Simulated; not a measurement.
# Rh2As2, PBE +U: a self-consistent calculation at fixed positions

Program: an electronic-structure code (development build), plane waves with its own PAW datasets. The cell is a known structure type with other elements put in, at an estimated volume. It was generated, and needn't be a real material.

## Input

Lengths are in Å, energies in eV and positions fractional. Keys for the starting density, mixing and convergence are left out.

```yaml
crystal:
  lattice:
    - [5.24053457, 2.62026728, 2.62026728]
    - [2.62026728, 5.24053457, 2.62026728]
    - [2.62026728, 2.62026728, 5.24053457]
  atoms:
    - { symbol: Rh, position: [0.0, 0.0, 0.0], spin: 4.0 }
    - { symbol: Rh, position: [0.5, 0.5, 0.5], spin: 4.0 }
    - { symbol: As, position: [0.25, 0.25, 0.25] }
    - { symbol: As, position: [0.75, 0.75, 0.75] }
kpoints:
  mp_grid: { grid: [6, 6, 6], shift: [0.0, 0.0, 0.0] }
magnetization:
  spin_polarized: true
scf:
  occupations: { method: gaussian, width: 0.0608 }
hamiltonian:
  pseudopotentials: { kind: paw }
  xc: pbe
  hubbard:
    projectors: all-electron-ortho-atomic
    sites: [{ species: Rh, l: d, u_eff: 3.27 }]
basis:
  ecutwfc: 420
```

## Result

- Free energy: -22514.1769 eV per cell, -5628.5442 eV per atom (its zero depends on the PAW datasets)
- Energy extrapolated to zero smearing: -22514.1729 eV per cell
- Valence electrons: 64
- k-points at the start of the run: 32
- Spin: collinear, with every site's spin moment under 0.01 μB

Electrons near each atom are the smooth valence density's integral over a sphere (radii in Å: Rh 1.40, As 1.40). The spheres may overlap, only waves up to 11 Å⁻¹ are summed, and the values aren't ionic charges.

| Atom | Electrons |
|---|---|
| Rh 1 | 16.26 |
| Rh 2 | 16.26 |
| As 3 | 14.04 |
| As 4 | 14.04 |

Long-wave Fourier components of the smooth valence density, as the integral over the cell of the density times exp(-iG·r), in electrons:

| h k l | d, Å | Re | Im |
|---|---|---|---|
| 0 1 1 | 3.026 | 1.60 | 0.00 |
| 1 0 1 | 3.026 | 1.60 | 0.00 |
| 1 1 0 | 3.026 | 1.60 | 0.00 |
| 2 2 2 | 3.026 | 1.59 | 0.00 |
| 1 2 1 | 2.620 | 37.0 | 0.00 |
| 2 1 1 | 2.620 | 37.0 | 0.00 |
| 1 1 2 | 2.620 | 37.0 | 0.00 |
| 1 -1 0 | 1.853 | 25.0 | 0.00 |
| 0 1 -1 | 1.853 | 25.0 | 0.00 |
| 1 0 -1 | 1.853 | 25.0 | 0.00 |
| 3 2 3 | 1.853 | 25.1 | 0.00 |
| 2 3 3 | 1.853 | 25.1 | 0.00 |
| 3 3 2 | 1.853 | 25.1 | 0.00 |
| 0 2 0 | 1.580 | -2.36 | 0.00 |

This state isn't known to be the ground state.
